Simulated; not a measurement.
# BiKS6Li6, r2SCAN: a self-consistent calculation at fixed positions

Program: an electronic-structure code (development build), plane waves with its own PAW datasets. The cell is a known structure type with other elements put in, at an estimated volume. It was generated, and needn't be a real material.

## Input

Lengths are in Å, energies in eV and positions fractional. Keys for the starting density, mixing and convergence are left out.

```yaml
crystal:
  lattice:
    - [4.791729, 2.766506, 2.768601]
    - [-4.791729, 2.766506, 2.768601]
    - [0.0, -5.533012, 2.768601]
  atoms:
    - { symbol: Bi, position: [0.0, 0.0, 0.0] }
    - { symbol: K, position: [0.5, 0.5, 0.5] }
    - { symbol: S, position: [0.2781, 0.9103, 0.2781] }
    - { symbol: S, position: [0.2781, 0.2781, 0.9103] }
    - { symbol: S, position: [0.9103, 0.2781, 0.2781] }
    - { symbol: S, position: [0.7219, 0.0897, 0.7219] }
    - { symbol: S, position: [0.0897, 0.7219, 0.7219] }
    - { symbol: S, position: [0.7219, 0.7219, 0.0897] }
    - { symbol: Li, position: [0.6549, 0.3451, 0.0] }
    - { symbol: Li, position: [0.0, 0.6549, 0.3451] }
    - { symbol: Li, position: [0.3451, 0.0, 0.6549] }
    - { symbol: Li, position: [0.3451, 0.6549, 0.0] }
    - { symbol: Li, position: [0.0, 0.3451, 0.6549] }
    - { symbol: Li, position: [0.6549, 0.0, 0.3451] }
kpoints:
  mp_grid: { grid: [3, 3, 3], shift: [0.0, 0.0, 0.0] }
magnetization:
  spin_polarized: false
scf:
  occupations: { method: cold, width: 0.2355 }
  lower_state_search: "off"
hamiltonian:
  pseudopotentials: { kind: paw }
  xc: r2scan
basis:
  ecutwfc: 500
```

## Result

- Free energy: -20631.4169 eV per cell, -1473.6726 eV per atom (its zero depends on the PAW datasets)
- Energy extrapolated to zero smearing: -20631.4169 eV per cell
- Valence electrons: 78
- k-points at the start of the run: 6
- Spin: not polarised

Electrons near each atom are the smooth valence density's integral over a sphere (radii in Å: Bi 1.40, K 1.40, S 1.32, Li 1.40). The spheres may overlap, only waves up to 11 Å⁻¹ are summed, and the values aren't ionic charges.

| Atom | Electrons |
|---|---|
| Bi 1 | 13.21 |
| K 2 | 7.82 |
| S 3 | 5.60 |
| S 4 | 5.60 |
| S 5 | 5.60 |
| S 6 | 5.60 |
| S 7 | 5.60 |
| S 8 | 5.60 |
| Li 9 | 3.55 |
| Li 10 | 3.55 |
| Li 11 | 3.55 |
| Li 12 | 3.55 |
| Li 13 | 3.55 |
| Li 14 | 3.55 |

Long-wave Fourier components of the smooth valence density, as its integral over the cell times exp(-iG·r), in electrons:

| h k l | d, Å | Re | Im |
|---|---|---|---|
| 1 0 0 | 5.871 | 9.11 | 0.00 |
| 0 1 0 | 5.871 | 9.11 | 0.00 |
| 0 0 1 | 5.871 | 9.11 | 0.00 |
| 1 -1 0 | 4.792 | 7.69 | 0.00 |
| 0 1 -1 | 4.792 | 7.69 | 0.00 |
| 1 0 -1 | 4.792 | 7.69 | 0.00 |
| 0 1 1 | 3.714 | 13.4 | 0.00 |
| 1 0 1 | 3.714 | 13.4 | 0.00 |
| 1 1 0 | 3.714 | 13.4 | 0.00 |
| 1 1 -1 | 3.712 | 12.4 | 0.00 |
| 1 -1 1 | 3.712 | 12.4 | 0.00 |
| 1 -1 -1 | 3.712 | 12.4 | 0.00 |
| 2 0 0 | 2.935 | 5.94 | 0.00 |
| 0 2 0 | 2.935 | 5.94 | 0.00 |

This state isn't known to be the ground state.
